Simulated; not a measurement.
# SnRbI6, a composed functional: a self-consistent calculation at fixed positions

Program: an electronic-structure code (development build), plane waves with its own PAW datasets. The cell is a crystal's, with a point defect. It was generated, and needn't be a real material.

## Input

Lengths are in Å, energies in eV and positions fractional. Keys for the starting density, mixing and convergence are left out.

```yaml
crystal:
  lattice:
    - [0.056823, 5.859825, 5.718508]
    - [5.725247, 0.17287, 5.602461]
    - [5.818349, 5.836879, 0.079769]
  atoms:
    - { symbol: Sn, position: [0.005991, 0.990734, 0.00097] }
    - { symbol: Rb, position: [0.753243, 0.746252, 0.764272] }
    - { symbol: I, position: [0.795018, 0.232015, 0.225557] }
    - { symbol: I, position: [0.238175, 0.759052, 0.233186] }
    - { symbol: I, position: [0.236204, 0.768712, 0.755065] }
    - { symbol: I, position: [0.726885, 0.275272, 0.747849] }
    - { symbol: I, position: [0.223318, 0.239216, 0.768052] }
    - { symbol: I, position: [0.754964, 0.73696, 0.270447] }
kpoints:
  mp_grid: { grid: [2, 2, 2], shift: [0, 0, 0] }
magnetization:
  spin_polarized: false
scf:
  occupations: { method: fermi_dirac, width: 0.1013 }
hamiltonian:
  pseudopotentials: { kind: paw }
  xc:
    exchange: pbe
    correlation: pbe
    exx: { coeff: 0.341, omega: 0.252 }
basis:
  ecutwfc: 420
```

## Result

The hybrid ran on the mesh above. Its free energy and density were then corrected to a 3×3×3 mesh, by adding the change that a PBE run showed between the two meshes.

- Free energy: -54419.4186 eV per cell, -6802.4273 eV per atom (its zero depends on the PAW datasets)
- Valence electrons: 125
- k-points at the start of the run: 8
- Spin: not polarised

Electrons near each atom are the smooth valence density's integral over a sphere (radii in Å: Sn 1.40, Rb 1.40, I 1.40). The spheres may overlap, only waves up to 11 Å⁻¹ are summed, and the values aren't ionic charges.

| Atom | Electrons |
|---|---|
| Sn 1 | 12.28 |
| Rb 2 | 7.44 |
| I 3 | 15.13 |
| I 4 | 15.14 |
| I 5 | 15.11 |
| I 6 | 15.04 |
| I 7 | 15.15 |
| I 8 | 15.06 |

Long-wave Fourier components of the smooth valence density, as its integral over the cell times exp(-iG·r), in electrons:

| h k l | d, Å | Re | Im |
|---|---|---|---|
| 1 1 1 | 6.708 | 17.1 | -6.88 |
| 1 0 0 | 6.623 | 19.7 | 6.29 |
| 0 0 1 | 6.583 | 16.7 | 7.36 |
| 0 1 0 | 6.444 | 13.5 | 7.93 |
| 1 0 1 | 5.758 | 33.6 | -7.23 |
| 0 1 1 | 5.742 | 34.0 | -3.32 |
| 1 1 0 | 5.618 | 33.6 | -6.69 |
| 1 1 2 | 4.120 | -9.56 | -6.97 |
| 2 1 1 | 4.092 | -9.24 | -10.7 |
| 1 0 -1 | 4.030 | -7.85 | 0.41 |
| 1 -1 0 | 4.013 | -7.88 | -4.47 |
| 1 2 1 | 4.002 | -9.30 | -2.14 |
| 0 1 -1 | 3.953 | -8.87 | -0.95 |
| 2 1 2 | 3.520 | 11.6 | 4.19 |

This state isn't known to be the ground state.
